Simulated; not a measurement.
# Ca2Mg4Sb4, a composed functional: a self-consistent calculation at fixed positions

Program: an electronic-structure code (development build), plane waves with its own PAW datasets. The cell is a known structure type with other elements put in, at an estimated volume, with no exact symmetry. It was generated, and needn't be a real material.

## Input

Lengths are in Å, energies in eV and positions fractional. Keys for the starting density, mixing and convergence are left out.

```yaml
crystal:
  lattice:
    - [7.31047707, 4.1667919, -0.00609426]
    - [-2.46139743, 4.2093507, 0.00639943]
    - [4.87577678, -0.01512602, 7.91956493]
  atoms:
    - { symbol: Ca, position: [0.000161, 0.974117, 0.999992] }
    - { symbol: Ca, position: [0.497466, 0.513994, 0.016584] }
    - { symbol: Mg, position: [0.323563, 0.332403, 0.651721] }
    - { symbol: Mg, position: [0.870488, 0.808713, 0.632658] }
    - { symbol: Mg, position: [0.135914, 0.227055, 0.38143] }
    - { symbol: Mg, position: [0.669741, 0.690337, 0.334012] }
    - { symbol: Sb, position: [0.020037, 0.568951, 0.233735] }
    - { symbol: Sb, position: [0.550656, 0.139613, 0.237973] }
    - { symbol: Sb, position: [0.448463, 0.87117, 0.75406] }
    - { symbol: Sb, position: [0.971401, 0.360341, 0.76408] }
kpoints:
  mp_grid: { grid: [3, 4, 3], shift: [0.5, 0.0, 0.5] }
magnetization:
  spin_polarized: false
scf:
  occupations: { method: fermi_dirac }
  lower_state_search: "off"
hamiltonian:
  pseudopotentials: { kind: paw }
  xc: { exchange: { rpbe: 0.66, slater: 0.34 }, correlation: pbe }
basis:
  ecutwfc: 420
```

## Result

- Free energy: -36935.6854 eV per cell, -3693.5685 eV per atom (its zero depends on the PAW datasets)
- Energy extrapolated to zero smearing: -36935.6832 eV per cell
- Valence electrons: 120
- k-points at the start of the run: 19
- Spin: not polarised

Electrons near each atom are the smooth valence density's integral over a sphere (radii in Å: Ca 1.40, Mg 1.40, Sb 1.40). The spheres may overlap, only waves up to 11 Å⁻¹ are summed, and the values aren't ionic charges.

| Atom | Electrons |
|---|---|
| Ca 1 | 8.34 |
| Ca 2 | 8.28 |
| Mg 3 | 8.84 |
| Mg 4 | 8.71 |
| Mg 5 | 8.73 |
| Mg 6 | 8.84 |
| Sb 7 | 13.19 |
| Sb 8 | 13.16 |
| Sb 9 | 13.11 |
| Sb 10 | 13.22 |

Long-wave Fourier components of the smooth valence density, as the integral over the cell of the density times exp(-iG·r), in electrons:

| h k l | d, Å | Re | Im |
|---|---|---|---|
| 0 0 1 | 7.926 | -1.39 | -0.71 |
| 1 0 0 | 7.436 | 4.79 | 0.06 |
| 1 0 1 | 7.428 | 5.76 | 3.21 |
| 0 1 0 | 4.664 | -5.56 | -2.81 |
| 0 1 -1 | 4.657 | 2.41 | -3.03 |
| 1 0 -1 | 4.478 | -9.93 | -0.38 |
| 1 0 2 | 4.472 | 1.51 | -0.76 |
| 1 -1 1 | 4.239 | -23.7 | -0.84 |
| 2 0 1 | 4.207 | -19.6 | -0.90 |
| 1 1 0 | 4.199 | -28.4 | -1.33 |
| 0 0 2 | 3.963 | -36.2 | -3.38 |
| 1 -1 0 | 3.743 | 5.44 | 5.19 |
| 1 -1 2 | 3.733 | 31.7 | -4.46 |
| 2 0 0 | 3.718 | 39.4 | 1.03 |

This state isn't known to be the ground state.
